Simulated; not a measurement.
# Al4Cu2Mg2, HSE06: a self-consistent calculation at fixed positions

Program: an electronic-structure code (development build), plane waves with its own PAW datasets. The cell is strained, with displaced atoms. It was generated, and needn't be a real material.

## Input

Lengths are in Å, energies in eV and positions fractional. Keys for the starting density, mixing and convergence are left out.

```yaml
crystal:
  lattice:
    - [3.973135, -0.024635, -0.026543]
    - [2.015013, -4.671401, -0.019904]
    - [0.047132, -0.0102, -7.104699]
  atoms:
    - { symbol: Al, position: [0.335861, 0.312606, 0.959662] }
    - { symbol: Al, position: [0.642015, 0.732835, 0.450318] }
    - { symbol: Al, position: [0.647392, 0.710909, 0.051971] }
    - { symbol: Al, position: [0.349569, 0.294661, 0.564484] }
    - { symbol: Cu, position: [0.781748, 0.434101, 0.752577] }
    - { symbol: Cu, position: [0.213933, 0.568488, 0.243819] }
    - { symbol: Mg, position: [0.055781, 0.883124, 0.755305] }
    - { symbol: Mg, position: [0.950927, 0.127236, 0.242287] }
kpoints:
  mp_grid: { grid: [3, 3, 2], shift: [0, 0, 0] }
magnetization:
  spin_polarized: false
scf:
  occupations: { method: gaussian, width: 0.1991 }
hamiltonian:
  pseudopotentials: { kind: paw }
  xc: hse06
basis:
  ecutwfc: 420
```

## Result

The hybrid ran on the mesh above. Its free energy and density were then corrected to a 5×4×3 mesh, by adding the change that a PBE run showed between the two meshes.

- Free energy: -19249.2674 eV per cell, -2406.1584 eV per atom (its zero depends on the PAW datasets)
- Valence electrons: 70
- k-points at the start of the run: 10
- Spin: not polarised

Electrons near each atom are the smooth valence density's integral over a sphere (radii in Å: Al 1.40, Cu 1.40, Mg 1.40). The spheres may overlap, only waves up to 11 Å⁻¹ are summed, and the values aren't ionic charges.

| Atom | Electrons |
|---|---|
| Al 1 | 2.26 |
| Al 2 | 2.13 |
| Al 3 | 2.23 |
| Al 4 | 2.16 |
| Cu 5 | 18.89 |
| Cu 6 | 18.89 |
| Mg 7 | 8.95 |
| Mg 8 | 8.94 |

Long-wave Fourier components of the smooth valence density, as the integral over the cell of the density times exp(-iG·r), in electrons:

| h k l | d, Å | Re | Im |
|---|---|---|---|
| 0 0 1 | 7.104 | 1.85 | 0.06 |
| 0 1 0 | 4.659 | -20.3 | -0.03 |
| 0 1 1 | 3.901 | 3.07 | 0.15 |
| 0 1 -1 | 3.891 | -4.36 | -0.12 |
| 1 1 0 | 3.671 | 18.0 | -0.61 |
| 1 0 0 | 3.638 | 18.9 | -0.32 |
| 0 0 2 | 3.552 | -43.5 | -1.21 |
| 1 1 1 | 3.279 | 23.6 | 0.79 |
| 1 0 1 | 3.253 | -23.4 | -0.85 |
| 1 1 -1 | 3.244 | -22.0 | -0.27 |
| 1 0 -1 | 3.224 | 24.9 | 0.11 |
| 0 1 2 | 2.828 | 15.4 | 0.67 |
| 0 1 -2 | 2.821 | 15.9 | -0.35 |
| 1 1 2 | 2.570 | -16.8 | 0.39 |

This state isn't known to be the ground state.
